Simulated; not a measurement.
# Al2Ag2, HSE06: a self-consistent calculation at fixed positions

Program: an electronic-structure code (development build), plane waves with its own PAW datasets. The cell matches entry 1546733 of the Crystallography Open Database, at 1.040 times its volume per atom.

## Input

Lengths are in Å, energies in eV and positions fractional. Keys for the starting density, mixing and convergence are left out.

```yaml
crystal:
  lattice:
    - [1.50726292, 0.87022317, 9.07902716]
    - [-1.50726292, 0.87022317, 9.07902716]
    - [0.0, -1.74044634, 9.07902716]
  atoms:
    - { symbol: Al, position: [0.37457, 0.37457, 0.37457] }
    - { symbol: Al, position: [0.62543, 0.62543, 0.62543] }
    - { symbol: Ag, position: [0.8782, 0.8782, 0.8782] }
    - { symbol: Ag, position: [0.1218, 0.1218, 0.1218] }
kpoints:
  mp_grid: { grid: [4, 4, 4], shift: [0, 0, 0] }
magnetization:
  spin_polarized: false
scf:
  occupations: { method: methfessel_paxton, width: 0.2703 }
hamiltonian:
  pseudopotentials: { kind: paw }
  xc: hse06
basis:
  ecutwfc: 420
```

## Result

The hybrid ran on the mesh above. Its free energy and density were then corrected to a 7×7×7 mesh, by adding the change that a PBE run showed between the two meshes.

- Free energy: -16263.4627 eV per cell, -4065.8657 eV per atom (its zero depends on the PAW datasets)
- Valence electrons: 44
- k-points at the start of the run: 13
- Spin: not polarised

Electrons near each atom are the smooth valence density's integral over a sphere (radii in Å: Al 1.40, Ag 1.40). The spheres may overlap, only waves up to 11 Å⁻¹ are summed, and the values aren't ionic charges.

| Atom | Electrons |
|---|---|
| Al 1 | 2.01 |
| Al 2 | 2.01 |
| Ag 3 | 18.09 |
| Ag 4 | 18.09 |

Long-wave Fourier components of the smooth valence density, as its integral over the cell times exp(-iG·r), in electrons:

| h k l | d, Å | Re | Im |
|---|---|---|---|
| 1 1 1 | 9.079 | -20.4 | 0.00 |
| 2 2 2 | 4.540 | -3.69 | 0.00 |
| 3 3 3 | 3.026 | 20.3 | 0.00 |
| 0 1 0 | 2.599 | 16.0 | 0.00 |
| 1 0 0 | 2.599 | 16.0 | 0.00 |
| 0 0 1 | 2.599 | 16.0 | 0.00 |
| 1 0 1 | 2.564 | 0.89 | 0.00 |
| 0 1 1 | 2.564 | 0.89 | 0.00 |
| 1 1 0 | 2.564 | 0.89 | 0.00 |
| 2 1 1 | 2.438 | -21.2 | 0.00 |
| 1 2 1 | 2.438 | -21.2 | 0.00 |
| 1 1 2 | 2.438 | -21.2 | 0.00 |
| 2 1 2 | 2.354 | -15.8 | 0.00 |
| 1 2 2 | 2.354 | -15.8 | 0.00 |

This state isn't known to be the ground state.
